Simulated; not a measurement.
# Rb2Ru4Br6, r2SCAN +U: a self-consistent calculation at fixed positions

Program: an electronic-structure code (development build), plane waves with its own PAW datasets. The cell is a known structure type with other elements put in, then strained and with its atoms displaced. It was generated, and needn't be a real material.

## Input

Lengths are in Å, energies in eV and positions fractional. Keys for the starting density, mixing and convergence are left out.

```yaml
crystal:
  lattice:
    - [4.722412, 6.071463, 0.026653]
    - [4.915709, -6.225991, -0.065606]
    - [0.022939, -0.043434, -5.719064]
  atoms:
    - { symbol: Rb, position: [0.675658, 0.319831, 0.744445] }
    - { symbol: Rb, position: [0.318043, 0.672471, 0.25632] }
    - { symbol: Ru, position: [0.843043, 0.847713, 0.993171] }
    - { symbol: Ru, position: [0.164466, 0.158298, 0.499415] }
    - { symbol: Ru, position: [0.154007, 0.157681, 0.995032] }
    - { symbol: Ru, position: [0.838545, 0.832883, 0.505991] }
    - { symbol: Br, position: [0.112747, 0.876903, 0.748611] }
    - { symbol: Br, position: [0.879429, 0.119426, 0.256281] }
    - { symbol: Br, position: [0.593805, 0.831859, 0.751217] }
    - { symbol: Br, position: [0.403271, 0.163595, 0.250617] }
    - { symbol: Br, position: [0.83275, 0.594765, 0.260719] }
    - { symbol: Br, position: [0.168737, 0.401785, 0.749414] }
kpoints:
  mp_grid: { grid: [3, 3, 3], shift: [0.5, 0.5, 0.5] }
magnetization:
  spin_polarized: false
scf:
  occupations: { method: fermi_dirac }
  lower_state_search: "off"
hamiltonian:
  pseudopotentials: { kind: paw }
  xc: r2scan
  hubbard: { projectors: atomic, sites: [{ species: Ru, l: d, u_eff: 2.69 }] }
basis:
  ecutwfc: 500
```

## Result

- Free energy: -46868.2182 eV per cell, -3905.6849 eV per atom (its zero depends on the PAW datasets)
- Energy extrapolated to zero smearing: -46868.0628 eV per cell
- Valence electrons: 124
- k-points at the start of the run: 14
- Spin: not polarised

Electrons near each atom are the smooth valence density's integral over a sphere (radii in Å: Rb 1.40, Ru 1.40, Br 1.40). The spheres may overlap, only waves up to 11 Å⁻¹ are summed, and the values aren't ionic charges.

| Atom | Electrons |
|---|---|
| Rb 1 | 7.44 |
| Rb 2 | 7.44 |
| Ru 3 | 15.25 |
| Ru 4 | 15.28 |
| Ru 5 | 15.25 |
| Ru 6 | 15.31 |
| Br 7 | 6.28 |
| Br 8 | 6.21 |
| Br 9 | 6.36 |
| Br 10 | 6.35 |
| Br 11 | 6.27 |
| Br 12 | 6.31 |

Eigenvalues of the Hubbard occupation matrices (for one spin):

- Ru 3 4d: 0.65 0.75 0.83 0.88 0.96
- Ru 4 4d: 0.67 0.73 0.82 0.88 0.97
- Ru 5 4d: 0.63 0.74 0.84 0.89 0.96
- Ru 6 4d: 0.67 0.74 0.82 0.88 0.97

Long-wave Fourier components of the smooth valence density, as its integral over the cell times exp(-iG·r), in electrons:

| h k l | d, Å | Re | Im |
|---|---|---|---|
| 0 1 0 | 7.702 | 29.9 | 0.05 |
| 1 0 0 | 7.469 | 29.9 | -0.02 |
| 1 -1 0 | 6.146 | 50.2 | -0.28 |
| 0 0 1 | 5.718 | -1.17 | 1.51 |
| 1 1 0 | 4.817 | -17.3 | 0.50 |
| 0 1 1 | 4.626 | 2.35 | 0.22 |
| 0 1 -1 | 4.558 | 0.38 | -1.52 |
| 1 0 -1 | 4.547 | 3.15 | -0.64 |
| 1 0 1 | 4.534 | -1.47 | 0.56 |
| 1 -1 -1 | 4.218 | 0.12 | 0.15 |
| 1 -1 1 | 4.156 | 0.32 | 3.32 |
| 0 2 0 | 3.851 | -26.4 | -0.68 |
| 1 -2 0 | 3.814 | 32.7 | -0.52 |
| 2 0 0 | 3.734 | -26.0 | -0.06 |

This state isn't known to be the ground state.
